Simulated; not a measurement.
# ReNb, a composed functional: a self-consistent calculation at fixed positions

Program: an electronic-structure code (development build), plane waves with its own PAW datasets. The cell is a known structure type with other elements put in, then strained and with its atoms displaced. It was generated, and needn't be a real material.

## Input

Lengths are in Å, energies in eV and positions fractional. Keys for the starting density, mixing and convergence are left out.

```yaml
crystal:
  lattice:
    - [3.212057, -0.020362, 0.024448]
    - [-0.020362, 3.156674, 0.005505]
    - [0.024448, 0.005505, 3.162933]
  atoms:
    - { symbol: Re, position: [0.981086, 0.917558, 0.017083] }
    - { symbol: Nb, position: [0.538865, 0.470156, 0.499098] }
kpoints:
  mp_grid: { grid: [6, 6, 6], shift: [0.0, 0.5, 0.5] }
magnetization:
  spin_polarized: false
scf:
  occupations: { method: fermi_dirac }
  lower_state_search: "off"
hamiltonian:
  pseudopotentials: { kind: paw }
  xc: { exchange: pbe, correlation: pbe }
basis:
  ecutwfc: 420
```

## Result

- Free energy: -15420.5911 eV per cell, -7710.2955 eV per atom (its zero depends on the PAW datasets)
- Energy extrapolated to zero smearing: -15420.5770 eV per cell
- Valence electrons: 28
- k-points at the start of the run: 108
- Spin: not polarised

Electrons near each atom are the smooth valence density's integral over a sphere (radii in Å: Re 1.40, Nb 1.40). The spheres may overlap, only waves up to 11 Å⁻¹ are summed, and the values aren't ionic charges.

| Atom | Electrons |
|---|---|
| Re 1 | 13.89 |
| Nb 2 | 11.72 |

Long-wave Fourier components of the smooth valence density, as its integral over the cell times exp(-iG·r), in electrons:

| h k l | d, Å | Re | Im |
|---|---|---|---|
| 1 0 0 | 3.212 | 1.70 | 2.88 |
| 0 0 1 | 3.163 | 1.46 | -0.99 |
| 0 1 0 | 3.156 | 0.47 | 3.01 |
| 1 0 1 | 2.271 | 10.2 | -1.02 |
| 1 -1 0 | 2.266 | 9.40 | -4.12 |
| 0 1 1 | 2.238 | 9.48 | 3.07 |
| 1 1 0 | 2.237 | 8.89 | 3.03 |
| 1 0 -1 | 2.236 | 9.71 | 0.13 |
| 0 1 -1 | 2.230 | 8.83 | 4.02 |
| 1 -1 1 | 1.849 | 0.49 | -0.56 |
| 1 1 1 | 1.838 | 0.17 | 2.06 |
| 1 -1 -1 | 1.835 | 0.81 | 0.22 |
| 1 1 -1 | 1.815 | -0.29 | 2.65 |
| 2 0 0 | 1.606 | 4.57 | -0.40 |

This state isn't known to be the ground state.
